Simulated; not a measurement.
# N2Y2Ge2, HSE06: a self-consistent calculation at fixed positions

Program: an electronic-structure code (development build), plane waves with its own PAW datasets. The cell is a known structure type with other elements put in, at an estimated volume. It was generated, and needn't be a real material.

## Input

Lengths are in Å, energies in eV and positions fractional. Keys for the starting density, mixing and convergence are left out.

```yaml
crystal:
  lattice:
    - [-2.086046, 3.462256, 3.621607]
    - [4.172091, 0.0, 0.0]
    - [2.086046, 3.462256, -3.621607]
  atoms:
    - { symbol: "N", position: [0.0357, 0.314, 0.4077] }
    - { symbol: "N", position: [0.5923, 0.314, 0.9643] }
    - { symbol: "Y", position: [0.186, 0.686, 0.814] }
    - { symbol: "Y", position: [0.625, 0.625, 0.375] }
    - { symbol: Ge, position: [0.19, 0.984, 0.222] }
    - { symbol: Ge, position: [0.778, 0.984, 0.81] }
kpoints:
  mp_grid: { grid: [2, 3, 2], shift: [0, 0, 0] }
magnetization:
  spin_polarized: false
scf:
  occupations: { method: cold, width: 0.1557 }
hamiltonian:
  pseudopotentials: { kind: paw }
  xc: hse06
basis:
  ecutwfc: 420
```

## Result

The hybrid ran on the mesh above. Its free energy and density were then corrected to a 4×5×4 mesh, by adding the change that a PBE run showed between the two meshes.

- Free energy: -17059.9689 eV per cell, -2843.3282 eV per atom (its zero depends on the PAW datasets)
- Valence electrons: 60
- k-points at the start of the run: 6
- Spin: not polarised

Electrons near each atom are the smooth valence density's integral over a sphere (radii in Å: N 1.02, Y 1.40, Ge 1.40). The spheres may overlap, only waves up to 11 Å⁻¹ are summed, and the values aren't ionic charges.

| Atom | Electrons |
|---|---|
| N 1 | 4.45 |
| N 2 | 4.45 |
| Y 3 | 8.85 |
| Y 4 | 8.79 |
| Ge 5 | 12.92 |
| Ge 6 | 12.92 |

Long-wave Fourier components of the smooth valence density, as its integral over the cell times exp(-iG·r), in electrons:

| h k l | d, Å | Re | Im |
|---|---|---|---|
| 0 0 1 | 5.005 | 4.56 | -0.37 |
| 1 0 0 | 5.005 | 4.56 | 0.37 |
| 1 0 -1 | 3.622 | 11.1 | -1.00 |
| 0 1 0 | 3.615 | 11.3 | 5.26 |
| 1 -1 -1 | 3.615 | 11.3 | 5.26 |
| 1 -1 0 | 3.574 | 4.30 | 0.00 |
| 0 1 1 | 3.574 | 4.30 | 0.00 |
| 1 0 1 | 3.462 | -12.6 | 0.00 |
| 0 1 -1 | 2.544 | 8.28 | -1.01 |
| 1 1 0 | 2.544 | 8.28 | -1.01 |
| 1 -1 -2 | 2.544 | 8.28 | -1.01 |
| 2 -1 -1 | 2.544 | 8.28 | -1.01 |
| 0 0 2 | 2.503 | -13.6 | 13.7 |
| 2 0 0 | 2.503 | -13.6 | -13.7 |

This state isn't known to be the ground state.
